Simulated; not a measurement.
# K4HgP2, RPBE with spin-orbit coupling: a self-consistent calculation at fixed positions

Program: an electronic-structure code (development build), plane waves with its own PAW datasets. The cell is strained, with displaced atoms. It was generated, and needn't be a real material.

## Input

Lengths are in Å, energies in eV and positions fractional. Keys for the starting density, mixing and convergence are left out.

```yaml
crystal:
  lattice:
    - [2.83988, 5.029847, -0.019274]
    - [-2.811428, 5.01342, -0.049493]
    - [0.038432, -3.410708, 9.012308]
  atoms:
    - { symbol: K, position: [0.364529, 0.373597, 0.165016] }
    - { symbol: K, position: [0.603161, 0.604966, 0.80592] }
    - { symbol: Hg, position: [0.986437, 0.032568, 0.974809] }
    - { symbol: P, position: [0.099597, 0.083572, 0.255122] }
    - { symbol: P, position: [0.922163, 0.915633, 0.731069] }
    - { symbol: K, position: [0.230308, 0.204702, 0.621854] }
    - { symbol: K, position: [0.800326, 0.764745, 0.374651] }
kpoints:
  mp_grid: { grid: [4, 4, 2], shift: [0.0, 0.0, 0.0] }
magnetization:
  noncollinear: true
  spin_orbit: true
scf:
  occupations: { method: gaussian, width: 0.0109 }
hamiltonian:
  pseudopotentials: { kind: paw_fr }
  xc: rpbe
basis:
  ecutwfc: 420
```

## Result

- Free energy: -21557.2137 eV per cell, -3079.6020 eV per atom (its zero depends on the PAW datasets)
- Energy extrapolated to zero smearing: -21557.2137 eV per cell
- Valence electrons: 66
- k-points at the start of the run: 20
- Spin: spinor wavefunctions, with every site's spin moment under 0.01 μB

Electrons near each atom are the smooth valence density's integral over a sphere (radii in Å: K 1.40, Hg 1.40, P 1.39). The spheres may overlap, only waves up to 11 Å⁻¹ are summed, and the values aren't ionic charges.

| Atom | Electrons |
|---|---|
| K 1 | 7.84 |
| K 2 | 7.84 |
| Hg 3 | 18.83 |
| P 4 | 4.32 |
| P 5 | 4.67 |
| K 6 | 7.84 |
| K 7 | 7.84 |

Long-wave Fourier components of the smooth valence density, as its integral over the cell times exp(-iG·r), in electrons:

| h k l | d, Å | Re | Im |
|---|---|---|---|
| 0 0 1 | 8.988 | 13.2 | 3.37 |
| 1 1 -1 | 4.949 | 15.7 | -6.24 |
| 1 0 0 | 4.859 | 15.7 | -0.32 |
| 0 1 0 | 4.819 | 14.8 | -3.80 |
| 1 1 0 | 4.684 | 8.31 | -1.93 |
| 0 1 -1 | 4.640 | 10.9 | -6.89 |
| 1 0 -1 | 4.632 | 12.2 | -0.32 |
| 0 0 2 | 4.494 | 0.06 | 2.82 |
| 1 1 -2 | 4.054 | 4.49 | -5.80 |
| 1 0 1 | 3.988 | 6.21 | 0.95 |
| 0 1 1 | 3.940 | 7.12 | -1.87 |
| 0 1 -2 | 3.661 | 30.7 | -7.24 |
| 1 1 1 | 3.650 | 31.2 | 3.61 |
| 1 0 -2 | 3.637 | 32.2 | -4.85 |

This state isn't known to be the ground state.
